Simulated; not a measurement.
# Pb2Na2Ru2, r2SCAN: a self-consistent calculation at fixed positions

Program: an electronic-structure code (development build), plane waves with its own PAW datasets. The cell is a known structure type with other elements put in, at an estimated volume. It was generated, and needn't be a real material.

## Input

Lengths are in Å, energies in eV and positions fractional. Keys for the starting density, mixing and convergence are left out.

```yaml
crystal:
  lattice:
    - [1.783224, 3.08863, 0.0]
    - [-1.783224, 3.08863, 0.0]
    - [0.0, 0.0, 11.663183]
  atoms:
    - { symbol: Pb, position: [0.0, 0.0, 4.0e-05] }
    - { symbol: Pb, position: [0.0, 0.0, 0.50004] }
    - { symbol: Na, position: [0.3333, 0.3334, 0.2466] }
    - { symbol: Na, position: [0.6666, 0.6667, 0.7466] }
    - { symbol: Ru, position: [0.6667, 0.6666, 0.098] }
    - { symbol: Ru, position: [0.3334, 0.3333, 0.598] }
kpoints:
  mp_grid: { grid: [6, 6, 2], shift: [0.0, 0.0, 0.5] }
magnetization:
  spin_polarized: false
scf:
  occupations: { method: fermi_dirac }
  lower_state_search: "off"
hamiltonian:
  pseudopotentials: { kind: paw }
  xc: r2scan
basis:
  ecutwfc: 500
```

## Result

- Free energy: -38592.6922 eV per cell, -6432.1154 eV per atom (its zero depends on the PAW datasets)
- Energy extrapolated to zero smearing: -38592.6271 eV per cell
- Valence electrons: 78
- k-points at the start of the run: 21
- Spin: not polarised

Electrons near each atom are the smooth valence density's integral over a sphere (radii in Å: Pb 1.40, Na 1.40, Ru 1.40). The spheres may overlap, only waves up to 11 Å⁻¹ are summed, and the values aren't ionic charges.

| Atom | Electrons |
|---|---|
| Pb 1 | 12.66 |
| Pb 2 | 12.66 |
| Na 3 | 8.46 |
| Na 4 | 8.46 |
| Ru 5 | 15.73 |
| Ru 6 | 15.73 |

Long-wave Fourier components of the smooth valence density, as its integral over the cell times exp(-iG·r), in electrons:

| h k l | d, Å | Re | Im |
|---|---|---|---|
| 0 0 2 | 5.832 | 16.4 | -27.1 |
| 0 1 0 | 3.089 | -1.32 | 0.00 |
| 1 0 0 | 3.089 | -1.32 | 0.00 |
| 1 1 0 | 3.089 | -1.31 | 0.00 |
| 0 1 1 | 2.986 | -1.79 | 13.6 |
| 0 1 -1 | 2.986 | 1.78 | 13.6 |
| 1 0 1 | 2.986 | -1.78 | 13.6 |
| 1 0 -1 | 2.986 | 1.79 | 13.6 |
| 1 1 1 | 2.986 | 1.79 | -13.6 |
| 1 1 -1 | 2.986 | -1.79 | -13.6 |
| 0 0 4 | 2.916 | 13.0 | -10.7 |
| 0 1 2 | 2.729 | 16.8 | 8.64 |
| 0 1 -2 | 2.729 | 16.8 | -8.65 |
| 1 0 2 | 2.729 | 16.8 | 8.65 |

This state isn't known to be the ground state.
